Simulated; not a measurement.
# PbPd3, a composed functional: a self-consistent calculation at fixed positions

Program: an electronic-structure code (development build), plane waves with its own PAW datasets. The cell is a known structure type with other elements put in, then strained and with its atoms displaced. It was generated, and needn't be a real material.

## Input

Lengths are in Å, energies in eV and positions fractional. Keys for the starting density, mixing and convergence are left out.

```yaml
crystal:
  lattice:
    - [-0.007237, 4.205783, 0.001129]
    - [4.188692, -0.007237, 0.004723]
    - [2.085929, 2.098125, -4.274178]
  atoms:
    - { symbol: Pb, position: [0.988858, 0.992371, 0.0192] }
    - { symbol: Pd, position: [0.757103, 0.24646, 0.491898] }
    - { symbol: Pd, position: [0.245048, 0.739956, 0.50668] }
    - { symbol: Pd, position: [0.487659, 0.480935, 0.018825] }
kpoints:
  mp_grid: { grid: [5, 5, 4], shift: [0.5, 0.5, 0.5] }
magnetization:
  spin_polarized: false
scf:
  occupations: { method: fermi_dirac, width: 0.0202 }
  lower_state_search: "off"
hamiltonian:
  pseudopotentials: { kind: paw }
  xc: { exchange: r2scan, correlation: pbesol }
basis:
  ecutwfc: 500
```

## Result

- Free energy: -32918.3585 eV per cell, -8229.5896 eV per atom (its zero depends on the PAW datasets)
- Energy extrapolated to zero smearing: -32918.3566 eV per cell
- Valence electrons: 68
- k-points at the start of the run: 50
- Spin: not polarised

Electrons near each atom are the smooth valence density's integral over a sphere (radii in Å: Pb 1.40, Pd 1.40). The spheres may overlap, only waves up to 11 Å⁻¹ are summed, and the values aren't ionic charges.

| Atom | Electrons |
|---|---|
| Pb 1 | 12.00 |
| Pd 2 | 17.20 |
| Pd 3 | 17.19 |
| Pd 4 | 17.23 |

Long-wave Fourier components of the smooth valence density, as the integral over the cell of the density times exp(-iG·r), in electrons:

| h k l | d, Å | Re | Im |
|---|---|---|---|
| 0 0 1 | 4.277 | -4.66 | -3.04 |
| 1 0 0 | 3.775 | -3.42 | -0.43 |
| 1 0 1 | 3.773 | -4.24 | 0.09 |
| 0 1 0 | 3.765 | -4.94 | -1.22 |
| 0 1 1 | 3.759 | -5.21 | -0.72 |
| 1 -1 0 | 2.973 | -4.17 | 0.82 |
| 1 1 1 | 2.963 | -4.20 | -0.03 |
| 1 -1 1 | 2.443 | 34.6 | -2.98 |
| 1 -1 -1 | 2.440 | 34.6 | 0.51 |
| 1 1 0 | 2.438 | 34.4 | 3.26 |
| 1 1 2 | 2.433 | 34.5 | -0.21 |
| 1 0 -1 | 2.361 | -5.21 | -0.74 |
| 0 1 -1 | 2.360 | -2.29 | -1.22 |
| 1 0 2 | 2.360 | -4.71 | 0.52 |

This state isn't known to be the ground state.
